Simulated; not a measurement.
# BC, a composed functional: a self-consistent calculation at fixed positions

Program: an electronic-structure code (development build), plane waves with its own PAW datasets. The cell is a known structure type with other elements put in, at an estimated volume. It was generated, and needn't be a real material.

## Input

Lengths are in Å, energies in eV and positions fractional. Keys for the starting density, mixing and convergence are left out.

```yaml
crystal:
  lattice:
    - [0.0, 1.86704, 1.86704]
    - [1.86704, 0.0, 1.86704]
    - [1.86704, 1.86704, 0.0]
  atoms:
    - { symbol: B, position: [0.0, 0.0, 0.0] }
    - { symbol: C, position: [0.25, 0.25, 0.25] }
kpoints:
  mp_grid: { grid: [8, 8, 8], shift: [0.0, 0.0, 0.0] }
magnetization:
  spin_polarized: false
scf:
  occupations: { method: fermi_dirac, width: 0.0268 }
  lower_state_search: "off"
hamiltonian:
  pseudopotentials: { kind: paw }
  xc:
    exchange: { pbe: { weight: 1.0, kappa: 0.518, mu: 0.136 } }
    correlation: pbe
basis:
  ecutwfc: 420
```

## Result

- Free energy: -397.2860 eV per cell, -198.6430 eV per atom (its zero depends on the PAW datasets)
- Energy extrapolated to zero smearing: -397.2854 eV per cell
- Valence electrons: 7
- k-points at the start of the run: 29
- Spin: not polarised

Electrons near each atom are the smooth valence density's integral over a sphere (radii in Å: B 1.15, C 1.06). The spheres may overlap, only waves up to 11 Å⁻¹ are summed, and the values aren't ionic charges.

| Atom | Electrons |
|---|---|
| B 1 | 3.84 |
| C 2 | 4.24 |

Long-wave Fourier components of the smooth valence density, as its integral over the cell times exp(-iG·r), in electrons:

| h k l | d, Å | Re | Im |
|---|---|---|---|
| 0 0 1 | 2.156 | 0.68 | -1.46 |
| 0 1 0 | 2.156 | 0.68 | -1.46 |
| 1 0 0 | 2.156 | 0.68 | -1.46 |
| 1 1 1 | 2.156 | 0.68 | 1.46 |
| 0 1 1 | 1.867 | -0.62 | 0.00 |
| 1 0 1 | 1.867 | -0.62 | 0.00 |
| 1 1 0 | 1.867 | -0.62 | 0.00 |
| 0 1 -1 | 1.320 | 0.23 | 0.00 |
| 1 0 -1 | 1.320 | 0.23 | 0.00 |
| 1 1 2 | 1.320 | 0.23 | 0.00 |
| 1 2 1 | 1.320 | 0.23 | 0.00 |
| 1 -1 0 | 1.320 | 0.23 | 0.00 |
| 2 1 1 | 1.320 | 0.23 | 0.00 |
| 0 1 2 | 1.126 | -0.10 | 0.04 |

This state isn't known to be the ground state.
